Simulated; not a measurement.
# HoSi2Li2, a composed functional: a self-consistent calculation at fixed positions

Program: an electronic-structure code (development build), plane waves with its own PAW datasets. The cell is a known structure type with other elements put in, at an estimated volume. It was generated, and needn't be a real material.

## Input

Lengths are in Å, energies in eV and positions fractional. Keys for the starting density, mixing and convergence are left out.

```yaml
crystal:
  lattice:
    - [0.0, 3.86284, 0.0]
    - [3.86284, 0.0, 0.0]
    - [1.93142, 1.93142, -5.150454]
  atoms:
    - { symbol: Ho, position: [0.0, 0.0, 0.0] }
    - { symbol: Si, position: [0.372, 0.372, 0.256] }
    - { symbol: Si, position: [0.628, 0.628, 0.744] }
    - { symbol: Li, position: [0.75, 0.25, 0.5] }
    - { symbol: Li, position: [0.25, 0.75, 0.5] }
kpoints:
  mp_grid: { grid: [5, 5, 4], shift: [0.0, 0.0, 0.5] }
magnetization:
  spin_polarized: false
scf:
  occupations: { method: fermi_dirac, width: 0.0993 }
  lower_state_search: "off"
hamiltonian:
  pseudopotentials: { kind: paw }
  xc: { exchange: { slater: 0.67, rpw86: 0.33 }, correlation: pbe }
basis:
  ecutwfc: 420
```

## Result

- Free energy: -12768.2604 eV per cell, -2553.6521 eV per atom (its zero depends on the PAW datasets)
- Energy extrapolated to zero smearing: -12767.9131 eV per cell
- Valence electrons: 35
- k-points at the start of the run: 30
- Spin: not polarised

Electrons near each atom are the smooth valence density's integral over a sphere (radii in Å: Ho 1.40, Si 1.40, Li 1.40). The spheres may overlap, only waves up to 11 Å⁻¹ are summed, and the values aren't ionic charges.

| Atom | Electrons |
|---|---|
| Ho 1 | 18.96 |
| Si 2 | 3.31 |
| Si 3 | 3.31 |
| Li 4 | 3.56 |
| Li 5 | 3.56 |

Long-wave Fourier components of the smooth valence density, as its integral over the cell times exp(-iG·r), in electrons:

| h k l | d, Å | Re | Im |
|---|---|---|---|
| 0 0 1 | 5.151 | 12.5 | 0.00 |
| 0 1 0 | 3.617 | 12.8 | 0.00 |
| 0 1 1 | 3.617 | 12.8 | 0.00 |
| 1 0 0 | 3.617 | 12.8 | 0.00 |
| 1 0 1 | 3.617 | 12.8 | 0.00 |
| 1 1 1 | 2.731 | 10.4 | 0.00 |
| 1 -1 0 | 2.731 | 10.4 | 0.00 |
| 0 0 2 | 2.575 | 14.3 | 0.00 |
| 0 1 2 | 2.566 | 12.9 | 0.00 |
| 0 1 -1 | 2.566 | 12.9 | 0.00 |
| 1 0 2 | 2.566 | 12.9 | 0.00 |
| 1 0 -1 | 2.566 | 12.9 | 0.00 |
| 1 1 0 | 2.413 | 14.7 | 0.00 |
| 1 1 2 | 2.413 | 14.7 | 0.00 |

This state isn't known to be the ground state.
